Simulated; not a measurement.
# Mn3ZnN, LDA: a self-consistent calculation at fixed positions

Program: an electronic-structure code (development build), plane waves with its own PAW datasets. The cell is strained, with displaced atoms. It was generated, and needn't be a real material.

## Input

Lengths are in Å, energies in eV and positions fractional. Keys for the starting density, mixing and convergence are left out.

```yaml
crystal:
  lattice:
    - [3.833661, 0.014835, 0.029306]
    - [0.014835, 3.831324, -0.000856]
    - [0.029306, -0.000856, 3.840761]
  atoms:
    - { symbol: Mn, position: [0.99838, 0.493334, 0.503553], spin: 4.5, spin_axis: [1.0, 0.0, 0.0] }
    - { symbol: Mn, position: [0.514826, 0.017995, 0.512148], spin: 4.5, spin_axis: [-0.5, 0.86602, 0.0] }
    - { symbol: Mn, position: [0.491455, 0.501917, 0.016945], spin: 4.5, spin_axis: [-0.49999, -0.86603, 0.0] }
    - { symbol: Zn, position: [0.003447, 0.00082, 0.008666] }
    - { symbol: "N", position: [0.495676, 0.511175, 0.511573] }
kpoints:
  mp_grid: { grid: [5, 5, 5], shift: [0.0, 0.0, 0.5] }
magnetization:
  noncollinear: true
  spin_orbit: false
scf:
  occupations: { method: fermi_dirac }
hamiltonian:
  pseudopotentials: { kind: paw }
  xc: lda
basis:
  ecutwfc: 420
```

## Result

- Free energy: -15145.1464 eV per cell, -3029.0293 eV per atom (its zero depends on the PAW datasets)
- Energy extrapolated to zero smearing: -15145.0788 eV per cell
- Valence electrons: 62
- k-points at the start of the run: 63
- Spin: spinor wavefunctions
- Total spin moment of the cell: about (0.0, 0.0, 0.0) μB

Electrons near each atom are the smooth valence density's integral over a sphere (radii in Å: Mn 1.40, Zn 1.40, N 1.02). The spheres may overlap, only waves up to 11 Å⁻¹ are summed, and the values aren't ionic charges. The spin moments are the program's own, under a smooth weight round each atom that overlaps its neighbours', so an atom can show some of a neighbour's spin and they needn't add up to the total.

| Atom | Electrons | Spin moment (x, y, z), μB |
|---|---|---|
| Mn 1 | 15.15 | 1.92, 0.01, 0.00 |
| Mn 2 | 15.16 | -0.96, 1.62, 0.00 |
| Mn 3 | 15.14 | -0.97, -1.63, 0.00 |
| Zn 4 | 11.55 | 0.00, 0.00, 0.00 |
| N 5 | 5.26 | 0.00, 0.00, 0.00 |

Long-wave Fourier components of the smooth valence density, as its integral over the cell times exp(-iG·r), in electrons:

| h k l | d, Å | Re | Im |
|---|---|---|---|
| 0 0 1 | 3.840 | -6.19 | -0.34 |
| 1 0 0 | 3.833 | -6.08 | 0.28 |
| 0 1 0 | 3.831 | -6.20 | -1.49 |
| 1 0 1 | 2.734 | 1.10 | -1.77 |
| 1 1 0 | 2.720 | 1.46 | 1.57 |
| 0 1 -1 | 2.713 | 1.27 | 0.47 |
| 0 1 1 | 2.712 | 1.45 | 2.29 |
| 1 -1 0 | 2.699 | 1.21 | 0.92 |
| 1 0 -1 | 2.693 | 1.35 | -1.47 |
| 1 1 1 | 2.231 | 29.0 | -2.88 |
| 1 -1 1 | 2.220 | 29.2 | -1.80 |
| 1 1 -1 | 2.209 | 28.9 | 0.88 |
| 1 -1 -1 | 2.197 | 28.8 | 1.96 |
| 0 0 2 | 1.920 | 29.2 | -3.88 |

This state isn't known to be the ground state.
